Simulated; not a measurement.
# DyBe3, PBE: a self-consistent calculation at fixed positions

Program: an electronic-structure code (development build), plane waves with its own PAW datasets. The cell is a known structure type with other elements put in, at an estimated volume. It was generated, and needn't be a real material.

## Input

Lengths are in Å, energies in eV and positions fractional. Keys for the starting density, mixing and convergence are left out.

```yaml
crystal:
  lattice:
    - [0.0, 3.585085, 0.0]
    - [3.585085, 0.0, 0.0]
    - [1.792543, 1.792543, -3.985388]
  atoms:
    - { symbol: Dy, position: [0.5, 0.5, 0.0] }
    - { symbol: Be, position: [0.0, 0.0, 0.0] }
    - { symbol: Be, position: [0.75, 0.25, 0.5] }
    - { symbol: Be, position: [0.25, 0.75, 0.5] }
kpoints:
  mp_grid: { grid: [6, 6, 5], shift: [0.0, 0.0, 0.5] }
magnetization:
  spin_polarized: false
scf:
  occupations: { method: fermi_dirac, width: 0.0491 }
  lower_state_search: "off"
hamiltonian:
  pseudopotentials: { kind: paw }
  xc: pbe
basis:
  ecutwfc: 420
```

## Result

- Free energy: -10876.8845 eV per cell, -2719.2211 eV per atom (its zero depends on the PAW datasets)
- Energy extrapolated to zero smearing: -10876.7791 eV per cell
- Valence electrons: 26
- k-points at the start of the run: 55
- Spin: not polarised

Electrons near each atom are the smooth valence density's integral over a sphere (radii in Å: Dy 1.40, Be 1.31). The spheres may overlap, only waves up to 11 Å⁻¹ are summed, and the values aren't ionic charges.

| Atom | Electrons |
|---|---|
| Dy 1 | 18.34 |
| Be 2 | 1.94 |
| Be 3 | 1.83 |
| Be 4 | 1.83 |

Long-wave Fourier components of the smooth valence density, as its integral over the cell times exp(-iG·r), in electrons:

| h k l | d, Å | Re | Im |
|---|---|---|---|
| 0 0 1 | 3.985 | 14.2 | 0.00 |
| 0 1 1 | 3.270 | -12.7 | 0.00 |
| 1 0 1 | 3.270 | -12.7 | 0.00 |
| 0 1 0 | 3.270 | -12.7 | 0.00 |
| 1 0 0 | 3.270 | -12.7 | 0.00 |
| 1 1 1 | 2.535 | 10.6 | 0.00 |
| 1 -1 0 | 2.535 | 10.6 | 0.00 |
| 1 1 2 | 2.139 | 9.52 | 0.00 |
| 1 1 0 | 2.139 | 9.52 | 0.00 |
| 1 -1 1 | 2.139 | 9.52 | 0.00 |
| 1 -1 -1 | 2.139 | 9.52 | 0.00 |
| 0 1 2 | 2.135 | -9.32 | 0.00 |
| 0 1 -1 | 2.135 | -9.32 | 0.00 |
| 1 0 2 | 2.135 | -9.32 | 0.00 |

This state isn't known to be the ground state.
